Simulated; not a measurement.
# Pb4Cl8Zn, a composed functional: a self-consistent calculation at fixed positions

Program: an electronic-structure code (development build), plane waves with its own PAW datasets. The cell is a crystal's, with a point defect. It was generated, and needn't be a real material.

## Input

Lengths are in Å, energies in eV and positions fractional. Keys for the starting density, mixing and convergence are left out.

```yaml
crystal:
  lattice:
    - [8.942249, 0.088586, -0.398505]
    - [0.074636, 7.651888, -0.100799]
    - [-0.199694, -0.059952, 4.593627]
  atoms:
    - { symbol: Pb, position: [0.099241, 0.246387, 0.246257] }
    - { symbol: Pb, position: [0.915574, 0.745846, 0.720904] }
    - { symbol: Pb, position: [0.625594, 0.253252, 0.752994] }
    - { symbol: Pb, position: [0.408645, 0.741968, 0.25942] }
    - { symbol: Cl, position: [0.074974, 0.835179, 0.267782] }
    - { symbol: Cl, position: [0.956661, 0.150977, 0.757782] }
    - { symbol: Cl, position: [0.595405, 0.639039, 0.728174] }
    - { symbol: Cl, position: [0.407135, 0.376788, 0.239416] }
    - { symbol: Cl, position: [0.846441, 0.462078, 0.292318] }
    - { symbol: Cl, position: [0.167121, 0.530333, 0.755323] }
    - { symbol: Cl, position: [0.360315, 0.037444, 0.761746] }
    - { symbol: Cl, position: [0.668847, 0.955411, 0.324169] }
    - { symbol: Zn, position: [0.287269, 0.281903, 0.614184] }
kpoints:
  mp_grid: { grid: [2, 3, 4], shift: [0.5, 0.0, 0.0] }
magnetization:
  spin_polarized: false
scf:
  occupations: { method: gaussian, width: 0.0428 }
  lower_state_search: "off"
hamiltonian:
  pseudopotentials: { kind: paw }
  xc: { exchange: r2scan, correlation: pbesol }
total_charge: 1
basis:
  ecutwfc: 500
```

## Result

- Free energy: -59784.5949 eV per cell, -4598.8150 eV per atom (its zero depends on the PAW datasets)
- Energy extrapolated to zero smearing: -59784.5918 eV per cell
- Valence electrons: 123
- k-points at the start of the run: 12
- Spin: not polarised

Electrons near each atom are the smooth valence density's integral over a sphere (radii in Å: Pb 1.40, Cl 1.28, Zn 1.40). The spheres may overlap, only waves up to 11 Å⁻¹ are summed, and the values aren't ionic charges.

| Atom | Electrons |
|---|---|
| Pb 1 | 11.95 |
| Pb 2 | 11.75 |
| Pb 3 | 11.70 |
| Pb 4 | 11.72 |
| Cl 5 | 6.25 |
| Cl 6 | 6.26 |
| Cl 7 | 6.24 |
| Cl 8 | 6.33 |
| Cl 9 | 6.21 |
| Cl 10 | 6.29 |
| Cl 11 | 6.34 |
| Cl 12 | 6.20 |
| Zn 13 | 11.95 |

Long-wave Fourier components of the smooth valence density, as its integral over the cell times exp(-iG·r), in electrons:

| h k l | d, Å | Re | Im |
|---|---|---|---|
| 1 0 0 | 8.915 | -0.05 | -10.5 |
| 0 1 0 | 7.649 | -4.90 | -10.1 |
| 1 1 0 | 5.857 | -8.82 | 3.38 |
| 1 -1 0 | 5.754 | 11.0 | 1.60 |
| 0 0 1 | 4.579 | -13.5 | 7.03 |
| 2 0 0 | 4.458 | 6.51 | 2.19 |
| 1 0 -1 | 4.226 | 10.5 | 3.60 |
| 0 1 -1 | 3.973 | -6.69 | 3.19 |
| 1 0 1 | 3.936 | -8.16 | 2.26 |
| 0 1 1 | 3.886 | 8.40 | 2.32 |
| 2 1 0 | 3.882 | -11.1 | 10.2 |
| 0 2 0 | 3.825 | -32.9 | 2.77 |
| 2 -1 0 | 3.822 | 17.8 | -14.2 |
| 1 1 -1 | 3.750 | 27.8 | 1.44 |

This state isn't known to be the ground state.
